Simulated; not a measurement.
# Ba2PdO3, HSE06: a self-consistent calculation at fixed positions

Program: an electronic-structure code (development build), plane waves with its own PAW datasets. The cell is strained, with displaced atoms. It was generated, and needn't be a real material.

## Input

Lengths are in Å, energies in eV and positions fractional. Keys for the starting density, mixing and convergence are left out.

```yaml
crystal:
  lattice:
    - [0.047217, -0.045855, 3.782792]
    - [0.061355, -3.986049, 0.048769]
    - [6.573204, 1.915686, -1.833716]
  atoms:
    - { symbol: Ba, position: [0.329093, 0.362301, 0.707619] }
    - { symbol: Ba, position: [0.660555, 0.640722, 0.293217] }
    - { symbol: Pd, position: [0.990968, 0.004752, 0.990109], spin: 1.0 }
    - { symbol: O, position: [0.992461, 0.497816, 0.992324] }
    - { symbol: O, position: [0.163437, 0.150566, 0.301889] }
    - { symbol: O, position: [0.866909, 0.843384, 0.688402] }
kpoints:
  mp_grid: { grid: [3, 3, 2], shift: [0, 0, 0] }
magnetization:
  spin_polarized: true
scf:
  occupations: { method: fermi_dirac }
hamiltonian:
  pseudopotentials: { kind: paw }
  xc: hse06
basis:
  ecutwfc: 420
```

## Result

The hybrid ran on the mesh above. Its free energy and density were then corrected to a 5×5×3 mesh, by adding the change that a PBE run showed between the two meshes.

- Free energy: -20590.0173 eV per cell, -3431.6695 eV per atom (its zero depends on the PAW datasets)
- Valence electrons: 56
- k-points at the start of the run: 10
- Spin: collinear, with every site's spin moment under 0.01 μB

Electrons near each atom are the smooth valence density's integral over a sphere (radii in Å: Ba 1.40, Pd 1.40, O 0.95). The spheres may overlap, only waves up to 11 Å⁻¹ are summed, and the values aren't ionic charges.

| Atom | Electrons |
|---|---|
| Ba 1 | 7.46 |
| Ba 2 | 7.44 |
| Pd 3 | 17.70 |
| O 4 | 5.76 |
| O 5 | 5.66 |
| O 6 | 5.69 |

Long-wave Fourier components of the smooth valence density, as its integral over the cell times exp(-iG·r), in electrons:

| h k l | d, Å | Re | Im |
|---|---|---|---|
| 0 0 1 | 6.624 | 13.8 | 1.17 |
| 0 1 0 | 3.847 | 7.87 | -0.32 |
| 0 1 -1 | 3.784 | 8.53 | -1.08 |
| 1 0 0 | 3.659 | 19.4 | 0.24 |
| 1 0 -1 | 3.613 | 17.0 | -0.98 |
| 0 0 2 | 3.312 | 2.66 | 1.59 |
| 0 1 1 | 3.003 | 4.48 | -0.42 |
| 0 1 -2 | 2.915 | 4.25 | -1.04 |
| 1 0 1 | 2.907 | 13.2 | 2.50 |
| 1 0 -2 | 2.838 | 12.2 | 0.59 |
| 1 1 -1 | 2.776 | 21.0 | -1.21 |
| 1 -1 0 | 2.711 | 20.3 | 0.03 |
| 1 1 0 | 2.596 | 1.70 | 0.19 |
| 1 1 -2 | 2.525 | 1.89 | -0.43 |

This state isn't known to be the ground state.
